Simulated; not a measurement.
# Ag2Ba2Nd2, a composed functional: a self-consistent calculation at fixed positions

Program: an electronic-structure code (development build), plane waves with its own PAW datasets. The cell is a known structure type with other elements put in, at an estimated volume. It was generated, and needn't be a real material.

## Input

Lengths are in Å, energies in eV and positions fractional. Keys for the starting density, mixing and convergence are left out.

```yaml
crystal:
  lattice:
    - [4.889403, 0.0, 0.0]
    - [-2.444702, 4.234352, 0.0]
    - [0.0, 0.0, 9.775789]
  atoms:
    - { symbol: Ag, position: [0.3333, 0.6667, 0.25] }
    - { symbol: Ag, position: [0.6666, 0.3333, 0.75] }
    - { symbol: Ba, position: [0.0, 0.0, 0.0] }
    - { symbol: Ba, position: [0.0, 0.0, 0.5] }
    - { symbol: Nd, position: [0.3333, 0.6667, 0.75] }
    - { symbol: Nd, position: [0.6666, 0.3333, 0.25] }
kpoints:
  mp_grid: { grid: [4, 4, 2], shift: [0.0, 0.0, 0.5] }
magnetization:
  spin_polarized: false
scf:
  occupations: { method: gaussian, width: 0.039 }
  lower_state_search: "off"
hamiltonian:
  pseudopotentials: { kind: paw }
  xc: { exchange: slater, correlation: vwn5 }
basis:
  ecutwfc: 420
```

## Result

- Free energy: -40762.1913 eV per cell, -6793.6986 eV per atom (its zero depends on the PAW datasets)
- Energy extrapolated to zero smearing: -40762.1491 eV per cell
- Valence electrons: 86
- k-points at the start of the run: 7
- Spin: not polarised

Electrons near each atom are the smooth valence density's integral over a sphere (radii in Å: Ag 1.40, Ba 1.40, Nd 1.40). The spheres may overlap, only waves up to 11 Å⁻¹ are summed, and the values aren't ionic charges.

| Atom | Electrons |
|---|---|
| Ag 1 | 18.20 |
| Ag 2 | 18.20 |
| Ba 3 | 7.38 |
| Ba 4 | 7.38 |
| Nd 5 | 11.64 |
| Nd 6 | 11.64 |

Long-wave Fourier components of the smooth valence density, as its integral over the cell times exp(-iG·r), in electrons:

| h k l | d, Å | Re | Im |
|---|---|---|---|
| 0 0 2 | 4.888 | -39.9 | 0.00 |
| 0 1 0 | 4.234 | -13.4 | 0.00 |
| 1 0 0 | 4.234 | -13.4 | -0.01 |
| 1 -1 0 | 4.234 | -13.4 | -0.01 |
| 0 1 1 | 3.885 | 10.8 | 0.00 |
| 0 1 -1 | 3.885 | -10.8 | 0.00 |
| 1 0 1 | 3.885 | -10.8 | 0.00 |
| 1 0 -1 | 3.885 | 10.8 | 0.00 |
| 1 -1 1 | 3.885 | 10.8 | 0.00 |
| 1 -1 -1 | 3.885 | -10.8 | 0.00 |
| 0 1 2 | 3.200 | 27.7 | 0.00 |
| 0 1 -2 | 3.200 | 27.7 | 0.00 |
| 1 0 2 | 3.200 | 27.8 | 0.01 |
| 1 0 -2 | 3.200 | 27.8 | 0.01 |

This state isn't known to be the ground state.
